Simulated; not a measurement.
# La6Sn8F2, r2SCAN: a self-consistent calculation at fixed positions

Program: an electronic-structure code (development build), plane waves with its own PAW datasets. The cell is a known structure type with other elements put in, then strained and with its atoms displaced. It was generated, and needn't be a real material.

## Input

Lengths are in Å, energies in eV and positions fractional. Keys for the starting density, mixing and convergence are left out.

```yaml
crystal:
  lattice:
    - [-3.991599, 4.17288, 5.831682]
    - [3.980532, -3.893947, 5.62252]
    - [4.001764, 3.904112, -5.630502]
  atoms:
    - { symbol: La, position: [0.247332, 0.25815, 0.995412] }
    - { symbol: La, position: [0.751011, 0.750953, 0.013301] }
    - { symbol: La, position: [0.627232, 0.823513, 0.488502] }
    - { symbol: La, position: [0.831907, 0.318813, 0.157141] }
    - { symbol: La, position: [0.363486, 0.177846, 0.515866] }
    - { symbol: La, position: [0.161715, 0.659682, 0.821854] }
    - { symbol: Sn, position: [0.337752, 0.5367, 0.479181] }
    - { symbol: Sn, position: [0.543776, 0.047635, 0.204828] }
    - { symbol: Sn, position: [0.045277, 0.847916, 0.488575] }
    - { symbol: Sn, position: [0.842311, 0.330129, 0.777751] }
    - { symbol: Sn, position: [0.18375, 0.663646, 0.217654] }
    - { symbol: Sn, position: [0.934751, 0.165597, 0.476914] }
    - { symbol: Sn, position: [0.438884, 0.936841, 0.795425] }
    - { symbol: Sn, position: [0.660092, 0.444764, 0.500534] }
    - { symbol: F, position: [0.973214, 0.99019, 0.976566] }
    - { symbol: F, position: [0.536841, 0.503582, 0.031213] }
kpoints:
  mp_grid: { grid: [3, 3, 3], shift: [0.0, 0.5, 0.0] }
magnetization:
  spin_polarized: false
scf:
  occupations: { method: fermi_dirac, width: 0.1412 }
  lower_state_search: "off"
hamiltonian:
  pseudopotentials: { kind: paw }
  xc: r2scan
basis:
  ecutwfc: 500
```

## Result

- Free energy: -87523.0450 eV per cell, -5470.1903 eV per atom (its zero depends on the PAW datasets)
- Energy extrapolated to zero smearing: -87522.7039 eV per cell
- Valence electrons: 192
- k-points at the start of the run: 14
- Spin: not polarised

Electrons near each atom are the smooth valence density's integral over a sphere (radii in Å: La 1.40, Sn 1.40, F 0.96). The spheres may overlap, only waves up to 11 Å⁻¹ are summed, and the values aren't ionic charges.

| Atom | Electrons |
|---|---|
| La 1 | 8.41 |
| La 2 | 8.39 |
| La 3 | 8.30 |
| La 4 | 8.25 |
| La 5 | 8.30 |
| La 6 | 8.27 |
| Sn 7 | 12.77 |
| Sn 8 | 12.77 |
| Sn 9 | 12.63 |
| Sn 10 | 12.72 |
| Sn 11 | 12.73 |
| Sn 12 | 12.72 |
| Sn 13 | 12.72 |
| Sn 14 | 12.74 |
| F 15 | 6.67 |
| F 16 | 6.68 |

Long-wave Fourier components of the smooth valence density, as its integral over the cell times exp(-iG·r), in electrons:

| h k l | d, Å | Re | Im |
|---|---|---|---|
| 1 0 0 | 6.753 | -4.10 | 1.59 |
| 1 0 -1 | 6.553 | 1.41 | -1.60 |
| 0 1 0 | 6.541 | -0.42 | -1.05 |
| 0 1 -1 | 6.447 | 0.81 | 0.56 |
| 1 1 -1 | 5.722 | -44.8 | 1.98 |
| 0 0 1 | 5.682 | -15.0 | -4.03 |
| 1 -1 0 | 5.668 | -16.8 | 3.34 |
| 2 0 -1 | 4.101 | 11.8 | -1.98 |
| 1 1 0 | 4.101 | 20.3 | -0.59 |
| 1 -1 1 | 4.035 | -2.57 | -1.58 |
| 1 -1 -1 | 3.991 | -8.78 | 2.16 |
| 1 1 -2 | 3.967 | 15.8 | -2.65 |
| 0 2 -1 | 3.956 | 19.3 | -0.26 |
| 2 1 -1 | 3.516 | 0.09 | 5.36 |

This state isn't known to be the ground state.
